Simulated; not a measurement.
# Fe3B, a composed functional: a self-consistent calculation at fixed positions

Program: an electronic-structure code (development build), plane waves with its own PAW datasets. The cell is a known structure type with other elements put in, at an estimated volume. It was generated, and needn't be a real material.

## Input

Lengths are in Å, energies in eV and positions fractional. Keys for the starting density, mixing and convergence are left out.

```yaml
crystal:
  lattice:
    - [3.460258, 0.0, 0.0]
    - [0.0, 3.460258, 0.0]
    - [0.0, 0.0, 3.460258]
  atoms:
    - { symbol: Fe, position: [0.0, 0.5, 0.5], spin: 4.0 }
    - { symbol: Fe, position: [0.5, 0.0, 0.5], spin: 4.0 }
    - { symbol: Fe, position: [0.5, 0.5, 0.0], spin: 4.0 }
    - { symbol: B, position: [0.0, 0.0, 0.0] }
kpoints:
  mp_grid: { grid: [5, 5, 5], shift: [0, 0, 0] }
magnetization:
  spin_polarized: true
scf:
  occupations: { method: fermi_dirac }
hamiltonian:
  pseudopotentials: { kind: paw }
  xc:
    exchange: pbe
    correlation: pbe
    exx: { coeff: 0.344, omega: 0.333 }
basis:
  ecutwfc: 420
```

## Result

- Free energy: -13591.3367 eV per cell, -3397.8342 eV per atom (its zero depends on the PAW datasets)
- Energy extrapolated to zero smearing: -13591.3129 eV per cell
- Valence electrons: 51
- k-points at the start of the run: 10
- Spin: collinear
- Total spin moment of the cell: about 8.2 μB

Electrons near each atom are the smooth valence density's integral over a sphere (radii in Å: Fe 1.40, B 1.15). The spheres may overlap, only waves up to 11 Å⁻¹ are summed, and the values aren't ionic charges. The spin moments are the program's own, from other spheres that don't overlap.

| Atom | Electrons | Spin moment, μB |
|---|---|---|
| Fe 1 | 16.12 | 3.02 |
| Fe 2 | 16.12 | 3.02 |
| Fe 3 | 16.12 | 3.02 |
| B 4 | 2.61 | -0.42 |

Long-wave Fourier components of the smooth valence density, as its integral over the cell times exp(-iG·r), in electrons:

| h k l | d, Å | Re | Im |
|---|---|---|---|
| 0 0 1 | 3.460 | -10.7 | 0.00 |
| 0 1 0 | 3.460 | -10.7 | 0.00 |
| 1 0 0 | 3.460 | -10.7 | 0.00 |
| 0 1 1 | 2.447 | -9.01 | 0.00 |
| 0 1 -1 | 2.447 | -9.07 | 0.00 |
| 1 0 1 | 2.447 | -9.01 | 0.00 |
| 1 0 -1 | 2.447 | -9.07 | 0.00 |
| 1 1 0 | 2.447 | -9.07 | 0.00 |
| 1 -1 0 | 2.447 | -9.01 | 0.00 |
| 1 1 1 | 1.998 | 25.5 | 0.00 |
| 1 1 -1 | 1.998 | 25.5 | 0.00 |
| 1 -1 1 | 1.998 | 25.5 | 0.00 |
| 1 -1 -1 | 1.998 | 25.5 | 0.00 |
| 0 0 2 | 1.730 | 21.6 | 0.00 |

This state isn't known to be the ground state.
